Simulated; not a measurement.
# Mg2Ti2O6, PBE +U: a self-consistent calculation at fixed positions

Program: an electronic-structure code (development build), plane waves with its own PAW datasets. The cell matches entry 5910000 of the Crystallography Open Database, at 0.980 times its volume per atom.

## Input

Lengths are in Å, energies in eV and positions fractional. Keys for the starting density, mixing and convergence are left out.

```yaml
crystal:
  lattice:
    - [2.318842, -4.487881, 0.0]
    - [2.318842, -1.644877, -4.175579]
    - [5.502325, 0.0, 0.0]
  atoms:
    - { symbol: Mg, position: [0.642, 0.642, 0.074] }
    - { symbol: Mg, position: [0.358, 0.358, 0.926] }
    - { symbol: Ti, position: [0.858, 0.858, 0.426] }
    - { symbol: Ti, position: [0.142, 0.142, 0.574] }
    - { symbol: O, position: [0.055, 0.75, 0.75] }
    - { symbol: O, position: [0.445, 0.055, 0.75] }
    - { symbol: O, position: [0.75, 0.445, 0.75] }
    - { symbol: O, position: [0.945, 0.25, 0.25] }
    - { symbol: O, position: [0.555, 0.945, 0.25] }
    - { symbol: O, position: [0.25, 0.555, 0.25] }
kpoints:
  mp_grid: { grid: [4, 4, 4], shift: [0.0, 0.0, 0.0] }
magnetization:
  spin_polarized: true
scf:
  occupations: { method: gaussian, width: 0.0163 }
hamiltonian:
  pseudopotentials: { kind: paw }
  xc: pbe
  hubbard:
    projectors: all-electron-ortho-atomic
    sites: [{ species: Ti, l: d, u: 3.22, j: 0.52 }]
    double_counting: amf
basis:
  ecutwfc: 420
```

## Result

- Free energy: -12265.5790 eV per cell, -1226.5579 eV per atom (its zero depends on the PAW datasets)
- Energy extrapolated to zero smearing: -12265.5790 eV per cell
- Valence electrons: 80
- k-points at the start of the run: 36 (the crystal's symmetry wasn't imposed)
- Spin: collinear, with every site's spin moment under 0.01 μB

Electrons near each atom are the smooth valence density's integral over a sphere (radii in Å: Mg 1.40, Ti 1.40, O 0.95). The spheres may overlap, only waves up to 11 Å⁻¹ are summed, and the values aren't ionic charges.

| Atom | Electrons |
|---|---|
| Mg 1 | 10.00 |
| Mg 2 | 10.00 |
| Ti 3 | 11.54 |
| Ti 4 | 11.54 |
| O 5 | 5.75 |
| O 6 | 5.75 |
| O 7 | 5.75 |
| O 8 | 5.75 |
| O 9 | 5.75 |
| O 10 | 5.75 |

Long-wave Fourier components of the smooth valence density, as its integral over the cell times exp(-iG·r), in electrons:

| h k l | d, Å | Re | Im |
|---|---|---|---|
| 0 0 1 | 4.666 | -1.69 | 0.00 |
| 0 1 0 | 4.176 | 0.91 | 0.00 |
| 1 0 0 | 4.176 | 0.91 | 0.00 |
| 1 1 1 | 4.176 | 0.91 | 0.00 |
| 1 1 0 | 3.710 | -10.0 | 0.00 |
| 0 1 1 | 3.710 | -10.0 | 0.00 |
| 1 0 1 | 3.710 | -10.0 | 0.00 |
| 0 1 -1 | 2.733 | -21.8 | 0.00 |
| 1 0 -1 | 2.733 | -21.8 | 0.00 |
| 1 1 2 | 2.733 | -21.8 | 0.00 |
| 1 -1 0 | 2.526 | 14.0 | 0.00 |
| 1 2 1 | 2.526 | 14.0 | 0.00 |
| 2 1 1 | 2.526 | 14.0 | 0.00 |
| 1 1 -1 | 2.358 | 0.26 | 0.00 |

This state isn't known to be the ground state.
